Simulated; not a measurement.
# P2Sr3O8, r2SCAN: a self-consistent calculation at fixed positions

Program: an electronic-structure code (development build), plane waves with its own PAW datasets. The cell is strained, with displaced atoms. It was generated, and needn't be a real material.

## Input

Lengths are in Å, energies in eV and positions fractional. Keys for the starting density, mixing and convergence are left out.

```yaml
crystal:
  lattice:
    - [5.267458, -0.14057, -0.013403]
    - [-2.755466, 4.752475, 0.077955]
    - [-2.690707, 1.731683, 6.576241]
  atoms:
    - { symbol: P, position: [0.410487, 0.590849, 0.207823] }
    - { symbol: P, position: [0.603261, 0.417197, 0.784523] }
    - { symbol: Sr, position: [0.997058, 0.992425, 0.011435] }
    - { symbol: Sr, position: [0.205033, 0.802524, 0.618931] }
    - { symbol: Sr, position: [0.810109, 0.218585, 0.382212] }
    - { symbol: O, position: [0.330402, 0.684268, 0.983066] }
    - { symbol: O, position: [0.67171, 0.337118, 0.018011] }
    - { symbol: O, position: [0.260863, 0.7095, 0.309333] }
    - { symbol: O, position: [0.275307, 0.256239, 0.298604] }
    - { symbol: O, position: [0.755813, 0.731334, 0.296022] }
    - { symbol: O, position: [0.730301, 0.274484, 0.707746] }
    - { symbol: O, position: [0.249345, 0.274045, 0.702673] }
    - { symbol: O, position: [0.717212, 0.737642, 0.707955] }
kpoints:
  mp_grid: { grid: [4, 4, 3], shift: [0.0, 0.0, 0.0] }
magnetization:
  spin_polarized: false
scf:
  occupations: { method: cold, width: 0.0442 }
  lower_state_search: "off"
hamiltonian:
  pseudopotentials: { kind: paw }
  xc: r2scan
basis:
  ecutwfc: 500
```

## Result

- Free energy: -16751.5537 eV per cell, -1288.5811 eV per atom (its zero depends on the PAW datasets)
- Energy extrapolated to zero smearing: -16751.5537 eV per cell
- Valence electrons: 88
- k-points at the start of the run: 26
- Spin: not polarised

Electrons near each atom are the smooth valence density's integral over a sphere (radii in Å: P 1.39, Sr 1.40, O 0.95). The spheres may overlap, only waves up to 11 Å⁻¹ are summed, and the values aren't ionic charges.

| Atom | Electrons |
|---|---|
| P 1 | 9.52 |
| P 2 | 9.93 |
| Sr 3 | 8.08 |
| Sr 4 | 8.06 |
| Sr 5 | 8.08 |
| O 6 | 5.99 |
| O 7 | 5.94 |
| O 8 | 5.80 |
| O 9 | 5.97 |
| O 10 | 5.96 |
| O 11 | 5.89 |
| O 12 | 5.93 |
| O 13 | 6.04 |

Long-wave Fourier components of the smooth valence density, as the integral over the cell of the density times exp(-iG·r), in electrons:

| h k l | d, Å | Re | Im |
|---|---|---|---|
| 0 0 1 | 6.543 | -0.76 | -0.29 |
| 1 -1 -1 | 4.583 | -2.69 | 0.08 |
| 0 1 0 | 4.518 | -3.92 | 0.41 |
| 1 0 0 | 4.384 | -1.54 | 0.04 |
| 0 1 1 | 4.272 | 2.48 | 0.85 |
| 1 -1 0 | 4.203 | 2.91 | -0.51 |
| 1 0 -1 | 4.063 | 1.63 | 2.49 |
| 1 -1 -2 | 3.424 | -4.52 | 1.18 |
| 0 1 -1 | 3.335 | -3.82 | 0.36 |
| 1 0 1 | 3.330 | -5.28 | -0.28 |
| 0 0 2 | 3.272 | -11.6 | 0.12 |
| 0 1 2 | 3.053 | 8.68 | -0.50 |
| 1 -1 1 | 2.984 | 8.47 | -0.97 |
| 1 0 -2 | 2.938 | 6.96 | -0.81 |

This state isn't known to be the ground state.
